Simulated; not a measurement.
# Sc2Ce2B2, LDA: a self-consistent calculation at fixed positions

Program: an electronic-structure code (development build), plane waves with its own PAW datasets. The cell is a known structure type with other elements put in, at an estimated volume. It was generated, and needn't be a real material.

## Input

Lengths are in Å, energies in eV and positions fractional. Keys for the starting density, mixing and convergence are left out.

```yaml
crystal:
  lattice:
    - [0.0, 4.093098, 0.0]
    - [4.093098, 0.0, 0.0]
    - [2.046549, 2.046549, -7.519103]
  atoms:
    - { symbol: Sc, position: [0.5, 0.0, 0.0] }
    - { symbol: Sc, position: [0.0, 0.5, 0.0] }
    - { symbol: Ce, position: [0.326, 0.326, 0.348] }
    - { symbol: Ce, position: [0.674, 0.674, 0.652] }
    - { symbol: B, position: [0.124, 0.124, 0.752] }
    - { symbol: B, position: [0.876, 0.876, 0.248] }
kpoints:
  mp_grid: { grid: [5, 5, 3], shift: [0.5, 0.5, 0.0] }
magnetization:
  spin_polarized: false
scf:
  occupations: { method: fermi_dirac }
  lower_state_search: "off"
hamiltonian:
  pseudopotentials: { kind: paw }
  xc: lda
basis:
  ecutwfc: 420
```

## Result

- Free energy: -17271.7549 eV per cell, -2878.6258 eV per atom (its zero depends on the PAW datasets)
- Energy extrapolated to zero smearing: -17271.5217 eV per cell
- Valence electrons: 52
- k-points at the start of the run: 24
- Spin: not polarised

Electrons near each atom are the smooth valence density's integral over a sphere (radii in Å: Sc 1.40, Ce 1.40, B 1.15). The spheres may overlap, only waves up to 11 Å⁻¹ are summed, and the values aren't ionic charges.

| Atom | Electrons |
|---|---|
| Sc 1 | 9.67 |
| Sc 2 | 9.67 |
| Ce 3 | 9.33 |
| Ce 4 | 9.33 |
| B 5 | 2.41 |
| B 6 | 2.41 |

Long-wave Fourier components of the smooth valence density, as its integral over the cell times exp(-iG·r), in electrons:

| h k l | d, Å | Re | Im |
|---|---|---|---|
| 0 0 1 | 7.519 | 8.19 | 0.00 |
| 0 1 0 | 3.949 | -3.31 | 0.00 |
| 0 1 1 | 3.949 | -3.31 | 0.00 |
| 1 0 0 | 3.949 | -3.31 | 0.00 |
| 1 0 1 | 3.949 | -3.31 | 0.00 |
| 0 0 2 | 3.760 | 6.86 | 0.00 |
| 0 1 2 | 3.170 | 7.70 | 0.00 |
| 0 1 -1 | 3.170 | 7.70 | 0.00 |
| 1 0 2 | 3.170 | 7.70 | 0.00 |
| 1 0 -1 | 3.170 | 7.70 | 0.00 |
| 1 1 1 | 2.894 | -1.07 | 0.00 |
| 1 -1 0 | 2.894 | -1.07 | 0.00 |
| 1 1 0 | 2.701 | -15.8 | 0.00 |
| 1 1 2 | 2.701 | -15.8 | 0.00 |

This state isn't known to be the ground state.
